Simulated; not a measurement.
# Y2F2O4CoH, r2SCAN: a self-consistent calculation at fixed positions

Program: an electronic-structure code (development build), plane waves with its own PAW datasets. The cell is a stack of two films. It was generated, and needn't be a real material.

## Input

Lengths are in Å, energies in eV and positions fractional. Keys for the starting density, mixing and convergence are left out.

```yaml
crystal:
  lattice:
    - [3.244411, 0.005392, 0.04991]
    - [-1.628489, -3.924213, -0.047869]
    - [0.138153, 0.054421, 9.45956]
  atoms:
    - { symbol: "Y", position: [0.587804, 0.281362, 0.617792] }
    - { symbol: "Y", position: [0.874583, 0.935228, 0.310213] }
    - { symbol: F, position: [0.272434, 0.593835, 0.194912] }
    - { symbol: F, position: [0.899786, 0.911505, 0.048741] }
    - { symbol: O, position: [0.566594, 0.277125, 0.372408] }
    - { symbol: O, position: [0.947976, 0.9516, 0.565141] }
    - { symbol: Co, position: [0.672337, 0.864778, 0.75288] }
    - { symbol: O, position: [0.834819, 0.161336, 0.891959] }
    - { symbol: O, position: [0.089206, 0.684555, 0.847654] }
    - { symbol: H, position: [0.986861, 0.411446, 0.870379] }
kpoints:
  mp_grid: { grid: [6, 5, 2], shift: [0.5, 0.0, 0.0] }
magnetization:
  spin_polarized: true
scf:
  occupations: { method: fermi_dirac, width: 0.0564 }
hamiltonian:
  pseudopotentials: { kind: paw }
  xc: r2scan
basis:
  ecutwfc: 500
```

## Result

- Free energy: -16761.8500 eV per cell, -1676.1850 eV per atom (its zero depends on the PAW datasets)
- Energy extrapolated to zero smearing: -16761.8491 eV per cell
- Valence electrons: 78
- k-points at the start of the run: 30
- Spin: collinear
- Total spin moment of the cell: about 2.0 μB

Electrons near each atom are the smooth valence density's integral over a sphere (radii in Å: Y 1.40, F 0.96, O 0.95, Co 1.39, H 0.66). The spheres may overlap, only waves up to 11 Å⁻¹ are summed, and the values aren't ionic charges. The spin moments are the program's own, from other spheres that don't overlap.

| Atom | Electrons | Spin moment, μB |
|---|---|---|
| Y 1 | 9.31 | 0.00 |
| Y 2 | 8.91 | 0.00 |
| F 3 | 6.72 | -0.02 |
| F 4 | 6.53 | -0.41 |
| O 5 | 5.75 | 0.00 |
| O 6 | 5.81 | 0.04 |
| Co 7 | 17.72 | 1.79 |
| O 8 | 5.76 | 0.02 |
| O 9 | 5.71 | 0.15 |
| H 10 | 1.28 | 0.00 |

Long-wave Fourier components of the smooth valence density, as its integral over the cell times exp(-iG·r), in electrons:

| h k l | d, Å | Re | Im |
|---|---|---|---|
| 0 0 1 | 9.456 | -2.60 | 12.4 |
| 0 0 2 | 4.728 | -16.4 | 2.82 |
| 0 1 0 | 3.921 | 18.3 | 9.47 |
| 0 1 -1 | 3.637 | 3.25 | 1.10 |
| 0 1 1 | 3.607 | -6.00 | 17.4 |
| 0 0 3 | 3.152 | 1.39 | -0.91 |
| 0 1 -2 | 3.035 | -2.79 | -13.7 |
| 0 1 2 | 3.001 | 2.07 | -11.5 |
| 1 -1 0 | 3.000 | 7.55 | 11.3 |
| 1 0 0 | 2.994 | 3.45 | 20.0 |
| 1 -1 1 | 2.887 | -8.86 | 7.02 |
| 1 0 1 | 2.874 | -4.47 | -6.17 |
| 1 0 -1 | 2.835 | 21.7 | 0.13 |
| 1 -1 -1 | 2.834 | 2.26 | 12.0 |

A later search on this cell and these settings reached a state 6.4 meV per atom lower, so the state above isn't the ground state.
